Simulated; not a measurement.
# Bi6Cd6I6Se12, revPBE: a self-consistent calculation at fixed positions

Program: an electronic-structure code (development build), plane waves with its own PAW datasets. The cell is a slab in vacuum. It was generated, and needn't be a real material.

## Input

Lengths are in Å, energies in eV and positions fractional. Keys for the starting density, mixing and convergence are left out.

```yaml
crystal:
  lattice:
    - [10.032626, 0.0, 0.0]
    - [0.10273, -7.03088, 0.0]
    - [0.0, 0.0, 27.79259219]
  atoms:
    - { symbol: Bi, position: [0.311772, 0.43955, 0.39728903] }
    - { symbol: Bi, position: [0.319271, 0.266995, 0.53915726] }
    - { symbol: Bi, position: [0.313821, 0.087915, 0.67760157] }
    - { symbol: Bi, position: [0.689633, 0.398589, 0.3134632] }
    - { symbol: Bi, position: [0.69245, 0.216618, 0.45668388] }
    - { symbol: Bi, position: [0.693005, 0.041257, 0.59703182] }
    - { symbol: Cd, position: [0.501282, 0.915487, 0.3576303] }
    - { symbol: Cd, position: [0.505297, 0.736256, 0.49765844] }
    - { symbol: Cd, position: [0.504151, 0.576574, 0.63932084] }
    - { symbol: Cd, position: [0.00346, 0.907729, 0.35586066] }
    - { symbol: Cd, position: [0.002948, 0.743931, 0.49591228] }
    - { symbol: Cd, position: [0.00085, 0.571984, 0.6401504] }
    - { symbol: I, position: [0.920881, 0.562715, 0.40761469] }
    - { symbol: I, position: [0.927078, 0.394804, 0.54998854] }
    - { symbol: I, position: [0.93267, 0.22518, 0.69081378] }
    - { symbol: I, position: [0.073793, 0.244095, 0.30702701] }
    - { symbol: I, position: [0.075134, 0.076295, 0.44640311] }
    - { symbol: I, position: [0.084191, 0.911939, 0.58801992] }
    - { symbol: Se, position: [0.264602, 0.768031, 0.34352498] }
    - { symbol: Se, position: [0.25877, 0.59596, 0.48545538] }
    - { symbol: Se, position: [0.268956, 0.427413, 0.62756054] }
    - { symbol: Se, position: [0.739266, 0.062739, 0.36699447] }
    - { symbol: Se, position: [0.744835, 0.88705, 0.50981246] }
    - { symbol: Se, position: [0.751457, 0.718922, 0.65266843] }
    - { symbol: Se, position: [0.561842, 0.570185, 0.40684592] }
    - { symbol: Se, position: [0.560769, 0.403082, 0.54698457] }
    - { symbol: Se, position: [0.567862, 0.218745, 0.69416311] }
    - { symbol: Se, position: [0.441741, 0.249583, 0.30583689] }
    - { symbol: Se, position: [0.449313, 0.076267, 0.44434267] }
    - { symbol: Se, position: [0.445389, 0.914742, 0.58886122] }
kpoints:
  mp_grid: { grid: [2, 3, 1], shift: [0.5, 0.5, 0.0] }
magnetization:
  spin_polarized: false
scf:
  occupations: { method: fermi_dirac }
  lower_state_search: "off"
hamiltonian:
  pseudopotentials: { kind: paw }
  xc: revpbe
efield:
  axis: 3
  dipole_correction: true
  amplitude: -0.094
basis:
  ecutwfc: 420
```

## Result

- Free energy: -234814.1949 eV per cell, -7827.1398 eV per atom (its zero depends on the PAW datasets)
- Energy extrapolated to zero smearing: -234814.1727 eV per cell
- Valence electrons: 504
- k-points at the start of the run: 3
- Spin: not polarised

Electrons near each atom are the smooth valence density's integral over a sphere (radii in Å: Bi 1.40, Cd 1.40, I 1.40, Se 1.40). The spheres may overlap, only waves up to 11 Å⁻¹ are summed, and the values aren't ionic charges.

| Atom | Electrons |
|---|---|
| Bi 1 | 12.71 |
| Bi 2 | 12.73 |
| Bi 3 | 12.63 |
| Bi 4 | 12.63 |
| Bi 5 | 12.72 |
| Bi 6 | 12.73 |
| Cd 7 | 18.72 |
| Cd 8 | 18.69 |
| Cd 9 | 18.63 |
| Cd 10 | 18.61 |
| Cd 11 | 18.66 |
| Cd 12 | 18.61 |
| I 13 | 15.11 |
| I 14 | 15.12 |
| I 15 | 15.07 |
| I 16 | 15.08 |
| I 17 | 15.15 |
| I 18 | 15.11 |
| Se 19 | 14.96 |
| Se 20 | 15.06 |
| Se 21 | 15.03 |
| Se 22 | 15.02 |
| Se 23 | 15.08 |
| Se 24 | 14.95 |
| Se 25 | 14.99 |
| Se 26 | 15.06 |
| Se 27 | 14.84 |
| Se 28 | 14.88 |
| Se 29 | 15.04 |
| Se 30 | 15.02 |

Long-wave Fourier components of the smooth valence density, as its integral over the cell times exp(-iG·r), in electrons:

| h k l | d, Å | Re | Im |
|---|---|---|---|
| 0 0 1 | 27.793 | -367 | -5.51 |
| 0 0 2 | 13.896 | 85.2 | 4.08 |
| 1 0 0 | 10.032 | -36.9 | 2.42 |
| 1 0 1 | 9.436 | 17.8 | 0.01 |
| 1 0 -1 | 9.436 | 36.3 | -2.99 |
| 0 0 3 | 9.264 | 96.6 | 1.62 |
| 1 0 2 | 8.134 | -3.10 | -1.04 |
| 1 0 -2 | 8.134 | -10.8 | 1.59 |
| 0 1 0 | 7.031 | 3.41 | -4.73 |
| 0 0 4 | 6.948 | -78.7 | -3.32 |
| 0 1 1 | 6.816 | 0.48 | -41.9 |
| 0 1 -1 | 6.816 | -0.81 | 1.20 |
| 1 0 3 | 6.806 | 3.52 | -1.37 |
| 1 0 -3 | 6.806 | -15.6 | -0.47 |

This state isn't known to be the ground state.
